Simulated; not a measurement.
# Pb2Ti2O8, r2SCAN: a self-consistent calculation at fixed positions

Program: an electronic-structure code (development build), plane waves with its own PAW datasets. The cell is a known structure type with other elements put in, at an estimated volume. It was generated, and needn't be a real material.

## Input

Lengths are in Å, energies in eV and positions fractional. Keys for the starting density, mixing and convergence are left out.

```yaml
crystal:
  lattice:
    - [0.0, 5.37022756, 0.0]
    - [5.37022756, 0.0, 0.0]
    - [2.68511328, 2.68511328, -5.98245635]
  atoms:
    - { symbol: Pb, position: [0.625, 0.875, 0.25] }
    - { symbol: Pb, position: [0.375, 0.125, 0.75] }
    - { symbol: Ti, position: [0.875, 0.625, 0.75] }
    - { symbol: Ti, position: [0.125, 0.375, 0.25] }
    - { symbol: O, position: [0.6581, 0.3095, 0.9118] }
    - { symbol: O, position: [0.8095, 0.4301, 0.4118] }
    - { symbol: O, position: [0.9301, 0.7787, 0.9118] }
    - { symbol: O, position: [0.2787, 0.1581, 0.4118] }
    - { symbol: O, position: [0.3419, 0.6905, 0.0882] }
    - { symbol: O, position: [0.1905, 0.5699, 0.5882] }
    - { symbol: O, position: [0.0699, 0.2213, 0.0882] }
    - { symbol: O, position: [0.7213, 0.8419, 0.5882] }
kpoints:
  mp_grid: { grid: [4, 4, 3], shift: [0.5, 0.5, 0.5] }
magnetization:
  spin_polarized: false
scf:
  occupations: { method: fermi_dirac }
  lower_state_search: "off"
hamiltonian:
  pseudopotentials: { kind: paw }
  xc: r2scan
basis:
  ecutwfc: 500
```

## Result

- Free energy: -33398.0797 eV per cell, -2783.1733 eV per atom (its zero depends on the PAW datasets)
- Energy extrapolated to zero smearing: -33397.9494 eV per cell
- Valence electrons: 100
- k-points at the start of the run: 24
- Spin: not polarised

Electrons near each atom are the smooth valence density's integral over a sphere (radii in Å: Pb 1.40, Ti 1.40, O 0.95). The spheres may overlap, only waves up to 11 Å⁻¹ are summed, and the values aren't ionic charges.

| Atom | Electrons |
|---|---|
| Pb 1 | 11.57 |
| Pb 2 | 11.57 |
| Ti 3 | 13.23 |
| Ti 4 | 13.23 |
| O 5 | 5.64 |
| O 6 | 5.64 |
| O 7 | 5.64 |
| O 8 | 5.64 |
| O 9 | 5.64 |
| O 10 | 5.64 |
| O 11 | 5.64 |
| O 12 | 5.64 |

Long-wave Fourier components of the smooth valence density, as its integral over the cell times exp(-iG·r), in electrons:

| h k l | d, Å | Re | Im |
|---|---|---|---|
| 0 1 0 | 4.899 | -4.54 | 0.00 |
| 0 1 1 | 4.899 | -4.54 | 0.00 |
| 1 0 0 | 4.899 | 4.54 | 0.00 |
| 1 0 1 | 4.899 | -4.54 | 0.00 |
| 1 1 0 | 3.206 | -32.0 | 0.00 |
| 1 1 2 | 3.206 | 32.0 | 0.00 |
| 1 -1 1 | 3.206 | 32.0 | 0.00 |
| 1 -1 -1 | 3.206 | -32.0 | 0.00 |
| 0 1 2 | 3.202 | 7.43 | 0.00 |
| 1 0 2 | 3.202 | -7.43 | 0.00 |
| 0 1 -1 | 3.202 | 7.43 | 0.00 |
| 1 0 -1 | 3.202 | 7.43 | 0.00 |
| 0 0 2 | 2.991 | -13.2 | 0.00 |
| 0 2 1 | 2.685 | 7.91 | 0.00 |

This state isn't known to be the ground state.
